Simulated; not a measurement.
# Sn8Ru2Li2, r2SCAN: a self-consistent calculation at fixed positions

Program: an electronic-structure code (development build), plane waves with its own PAW datasets. The cell is strained, with displaced atoms. It was generated, and needn't be a real material.

## Input

Lengths are in Å, energies in eV and positions fractional. Keys for the starting density, mixing and convergence are left out.

```yaml
crystal:
  lattice:
    - [-0.13782, 6.451981, 0.065705]
    - [6.595247, -0.13782, -0.017613]
    - [3.243558, 3.1017, -5.522528]
  atoms:
    - { symbol: Sn, position: [0.686167, 0.529791, 0.274374] }
    - { symbol: Sn, position: [0.522026, 0.027871, 0.26924] }
    - { symbol: Sn, position: [0.017095, 0.19656, 0.285327] }
    - { symbol: Sn, position: [0.215844, 0.718795, 0.256577] }
    - { symbol: Sn, position: [0.764268, 0.282528, 0.715785] }
    - { symbol: Sn, position: [0.969536, 0.809714, 0.732864] }
    - { symbol: Sn, position: [0.495694, 0.982455, 0.6889] }
    - { symbol: Sn, position: [0.256534, 0.454737, 0.760268] }
    - { symbol: Ru, position: [0.246144, 0.30411, 0.464384] }
    - { symbol: Ru, position: [0.766032, 0.7436, 0.500653] }
    - { symbol: Li, position: [0.040411, 0.055356, 0.953513] }
    - { symbol: Li, position: [0.490808, 0.485358, 0.048177] }
kpoints:
  mp_grid: { grid: [3, 3, 3], shift: [0.5, 0.0, 0.0] }
magnetization:
  spin_polarized: false
scf:
  occupations: { method: fermi_dirac, width: 0.0101 }
  lower_state_search: "off"
hamiltonian:
  pseudopotentials: { kind: paw }
  xc: r2scan
basis:
  ecutwfc: 500
```

## Result

- Free energy: -60501.1781 eV per cell, -5041.7648 eV per atom (its zero depends on the PAW datasets)
- Energy extrapolated to zero smearing: -60501.1774 eV per cell
- Valence electrons: 150
- k-points at the start of the run: 14
- Spin: not polarised

Electrons near each atom are the smooth valence density's integral over a sphere (radii in Å: Sn 1.40, Ru 1.40, Li 1.40). The spheres may overlap, only waves up to 11 Å⁻¹ are summed, and the values aren't ionic charges.

| Atom | Electrons |
|---|---|
| Sn 1 | 12.40 |
| Sn 2 | 12.33 |
| Sn 3 | 12.44 |
| Sn 4 | 12.40 |
| Sn 5 | 12.37 |
| Sn 6 | 12.34 |
| Sn 7 | 12.40 |
| Sn 8 | 12.33 |
| Ru 9 | 15.46 |
| Ru 10 | 15.28 |
| Li 11 | 3.01 |
| Li 12 | 3.18 |

Long-wave Fourier components of the smooth valence density, as the integral over the cell of the density times exp(-iG·r), in electrons:

| h k l | d, Å | Re | Im |
|---|---|---|---|
| 0 1 1 | 5.678 | 0.01 | 2.70 |
| 0 1 0 | 5.654 | -1.46 | -2.28 |
| 1 0 0 | 5.623 | 0.00 | 0.71 |
| 0 0 1 | 5.546 | -36.0 | -3.72 |
| 1 0 1 | 5.526 | -4.47 | -0.77 |
| 1 -1 0 | 4.709 | 6.24 | 3.90 |
| 1 1 1 | 4.514 | 1.89 | -3.77 |
| 1 -1 -1 | 3.622 | -12.7 | 1.01 |
| 1 -1 1 | 3.558 | -12.2 | -3.98 |
| 1 1 0 | 3.520 | -15.0 | 5.92 |
| 1 1 2 | 3.483 | -18.2 | -3.64 |
| 0 2 1 | 3.295 | -7.64 | -4.91 |
| 1 0 -1 | 3.235 | 4.14 | -7.62 |
| 0 1 2 | 3.231 | 2.28 | -4.57 |

This state isn't known to be the ground state.
